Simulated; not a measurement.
# B3NaBa4H6Co, PBE: a self-consistent calculation at fixed positions

Program: an electronic-structure code (development build), plane waves with its own PAW datasets. The cell is a crystal's, with a point defect. It was generated, and needn't be a real material.

## Input

Lengths are in Å, energies in eV and positions fractional. Keys for the starting density, mixing and convergence are left out.

```yaml
crystal:
  lattice:
    - [-3.864501, 3.894657, 3.868257]
    - [3.874636, -3.893691, 3.877425]
    - [3.855713, 3.884903, -3.86729]
  atoms:
    - { symbol: B, position: [0.99661, 0.494499, 0.483451] }
    - { symbol: B, position: [0.492909, 0.99582, 0.493888] }
    - { symbol: B, position: [0.499395, 0.521753, 0.012079] }
    - { symbol: Na, position: [0.986726, 0.984191, 0.983273] }
    - { symbol: Ba, position: [0.522575, 0.508936, 0.513197] }
    - { symbol: Ba, position: [0.496991, 0.006051, 0.988082] }
    - { symbol: Ba, position: [0.999028, 0.991515, 0.505627] }
    - { symbol: Ba, position: [0.996846, 0.494, 0.986961] }
    - { symbol: H, position: [0.016189, 0.332693, 0.3296] }
    - { symbol: H, position: [0.328102, 0.016565, 0.342906] }
    - { symbol: H, position: [0.011877, 0.669984, 0.657131] }
    - { symbol: H, position: [0.680861, 0.011907, 0.690834] }
    - { symbol: H, position: [0.327501, 0.343849, 0.024172] }
    - { symbol: H, position: [0.677713, 0.659741, 0.9857] }
    - { symbol: Co, position: [0.456928, 0.705074, 0.216781] }
kpoints:
  mp_grid: { grid: [4, 4, 4], shift: [0.5, 0.5, 0.5] }
magnetization:
  spin_polarized: false
scf:
  occupations: { method: fermi_dirac }
  lower_state_search: "off"
hamiltonian:
  pseudopotentials: { kind: paw }
  xc: pbe
basis:
  ecutwfc: 420
```

## Result

- Free energy: -30968.7792 eV per cell, -2064.5853 eV per atom (its zero depends on the PAW datasets)
- Energy extrapolated to zero smearing: -30968.6771 eV per cell
- Valence electrons: 81
- k-points at the start of the run: 32
- Spin: not polarised

Electrons near each atom are the smooth valence density's integral over a sphere (radii in Å: B 1.15, Na 1.40, Ba 1.40, H 0.66, Co 1.39). The spheres may overlap, only waves up to 11 Å⁻¹ are summed, and the values aren't ionic charges.

| Atom | Electrons |
|---|---|
| B 1 | 2.71 |
| B 2 | 2.74 |
| B 3 | 3.26 |
| Na 4 | 8.50 |
| Ba 5 | 7.49 |
| Ba 6 | 7.45 |
| Ba 7 | 7.44 |
| Ba 8 | 7.54 |
| H 9 | 0.70 |
| H 10 | 0.70 |
| H 11 | 0.72 |
| H 12 | 0.66 |
| H 13 | 0.66 |
| H 14 | 0.69 |
| Co 15 | 17.50 |

Long-wave Fourier components of the smooth valence density, as its integral over the cell times exp(-iG·r), in electrons:

| h k l | d, Å | Re | Im |
|---|---|---|---|
| 1 -1 0 | 5.490 | 5.65 | 14.5 |
| 1 0 0 | 5.490 | -9.23 | -2.57 |
| 0 1 -1 | 5.488 | -9.79 | -2.20 |
| 0 1 0 | 5.479 | 0.99 | 16.1 |
| 0 0 1 | 5.477 | 8.59 | -12.9 |
| 1 0 -1 | 5.464 | 6.71 | -16.1 |
| 1 -1 1 | 3.890 | 9.16 | 4.08 |
| 1 1 -1 | 3.873 | 8.58 | 5.59 |
| 1 -1 -1 | 3.865 | -18.6 | 3.44 |
| 1 -2 1 | 3.174 | 2.15 | -13.9 |
| 2 -1 0 | 3.172 | 6.81 | -11.2 |
| 1 0 1 | 3.170 | -3.14 | 12.3 |
| 0 2 -1 | 3.167 | 7.97 | -12.8 |
| 0 1 -2 | 3.166 | 1.54 | -13.6 |

This state isn't known to be the ground state.
